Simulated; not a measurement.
# SSc, a composed functional: a self-consistent calculation at fixed positions

Program: an electronic-structure code (development build), plane waves with its own PAW datasets. The cell is a known structure type with other elements put in, at an estimated volume. It was generated, and needn't be a real material.

## Input

Lengths are in Å, energies in eV and positions fractional. Keys for the starting density, mixing and convergence are left out.

```yaml
crystal:
  lattice:
    - [0.0, 2.593161, 2.593161]
    - [2.593161, 0.0, 2.593161]
    - [2.593161, 2.593161, 0.0]
  atoms:
    - { symbol: S, position: [0.5, 0.5, 0.5] }
    - { symbol: Sc, position: [0.0, 0.0, 0.0] }
kpoints:
  mp_grid: { grid: [6, 6, 6], shift: [0.0, 0.0, 0.0] }
magnetization:
  spin_polarized: false
scf:
  occupations: { method: fermi_dirac }
  lower_state_search: "off"
hamiltonian:
  pseudopotentials: { kind: paw }
  xc: { exchange: rpw86, correlation: pbe }
basis:
  ecutwfc: 420
```

## Result

- Free energy: -3075.7831 eV per cell, -1537.8915 eV per atom (its zero depends on the PAW datasets)
- Energy extrapolated to zero smearing: -3075.7678 eV per cell
- Valence electrons: 17
- k-points at the start of the run: 16
- Spin: not polarised

Electrons near each atom are the smooth valence density's integral over a sphere (radii in Å: S 1.32, Sc 1.40). The spheres may overlap, only waves up to 11 Å⁻¹ are summed, and the values aren't ionic charges.

| Atom | Electrons |
|---|---|
| S 1 | 5.60 |
| Sc 2 | 9.72 |

Long-wave Fourier components of the smooth valence density, as its integral over the cell times exp(-iG·r), in electrons:

| h k l | d, Å | Re | Im |
|---|---|---|---|
| 0 0 1 | 2.994 | 3.66 | 0.00 |
| 0 1 0 | 2.994 | 3.66 | 0.00 |
| 1 0 0 | 2.994 | 3.66 | 0.00 |
| 1 1 1 | 2.994 | 3.66 | 0.00 |
| 0 1 1 | 2.593 | 7.56 | 0.00 |
| 1 0 1 | 2.593 | 7.56 | 0.00 |
| 1 1 0 | 2.593 | 7.56 | 0.00 |
| 0 1 -1 | 1.834 | 4.09 | 0.00 |
| 1 0 -1 | 1.834 | 4.09 | 0.00 |
| 1 1 2 | 1.834 | 4.09 | 0.00 |
| 1 2 1 | 1.834 | 4.09 | 0.00 |
| 1 -1 0 | 1.834 | 4.09 | 0.00 |
| 2 1 1 | 1.834 | 4.09 | 0.00 |
| 0 1 2 | 1.564 | 2.63 | 0.00 |

This state isn't known to be the ground state.
